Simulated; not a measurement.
# In2HgS4, PBE: a self-consistent calculation at fixed positions

Program: an electronic-structure code (development build), plane waves with its own PAW datasets. The cell is a known structure type with other elements put in, at an estimated volume. It was generated, and needn't be a real material.

## Input

Lengths are in Å, energies in eV and positions fractional. Keys for the starting density, mixing and convergence are left out.

```yaml
crystal:
  lattice:
    - [0.0, 5.741279, 0.0]
    - [5.741279, 0.0, 0.0]
    - [2.870639, 2.870639, -5.74035]
  atoms:
    - { symbol: In, position: [0.75, 0.25, 0.5] }
    - { symbol: Hg, position: [0.0, 0.0, 0.0] }
    - { symbol: S, position: [0.365, 0.405, 0.73] }
    - { symbol: S, position: [0.595, 0.095, 0.27] }
    - { symbol: S, position: [0.905, 0.865, 0.73] }
    - { symbol: S, position: [0.135, 0.635, 0.27] }
    - { symbol: In, position: [0.5, 0.5, 0.0] }
kpoints:
  mp_grid: { grid: [4, 4, 3], shift: [0.5, 0.5, 0.0] }
magnetization:
  spin_polarized: false
scf:
  occupations: { method: fermi_dirac }
  lower_state_search: "off"
hamiltonian:
  pseudopotentials: { kind: paw }
  xc: pbe
basis:
  ecutwfc: 420
```

## Result

- Free energy: -28620.4573 eV per cell, -4088.6368 eV per atom (its zero depends on the PAW datasets)
- Energy extrapolated to zero smearing: -28620.4572 eV per cell
- Valence electrons: 70
- k-points at the start of the run: 24
- Spin: not polarised

Electrons near each atom are the smooth valence density's integral over a sphere (radii in Å: In 1.40, Hg 1.40, S 1.32). The spheres may overlap, only waves up to 11 Å⁻¹ are summed, and the values aren't ionic charges.

| Atom | Electrons |
|---|---|
| In 1 | 11.40 |
| Hg 2 | 18.60 |
| S 3 | 5.25 |
| S 4 | 5.25 |
| S 5 | 5.25 |
| S 6 | 5.25 |
| In 7 | 11.41 |

Long-wave Fourier components of the smooth valence density, as the integral over the cell of the density times exp(-iG·r), in electrons:

| h k l | d, Å | Re | Im |
|---|---|---|---|
| 0 0 1 | 5.740 | 14.8 | 0.00 |
| 0 1 0 | 5.135 | 6.36 | -8.58 |
| 1 0 0 | 5.135 | 6.36 | 8.58 |
| 0 1 1 | 5.135 | 6.36 | 8.58 |
| 1 0 1 | 5.135 | 6.36 | -8.58 |
| 1 1 1 | 4.060 | 14.8 | 0.00 |
| 1 -1 0 | 4.060 | 14.8 | 0.00 |
| 1 1 0 | 3.315 | 29.8 | 12.1 |
| 1 -1 -1 | 3.315 | 29.8 | -12.1 |
| 1 1 2 | 3.315 | 29.8 | -12.1 |
| 1 -1 1 | 3.315 | 29.8 | 12.1 |
| 0 1 2 | 3.184 | 5.23 | -8.57 |
| 0 1 -1 | 3.184 | 5.23 | 8.57 |
| 1 0 -1 | 3.184 | 5.23 | -8.57 |

This state isn't known to be the ground state.
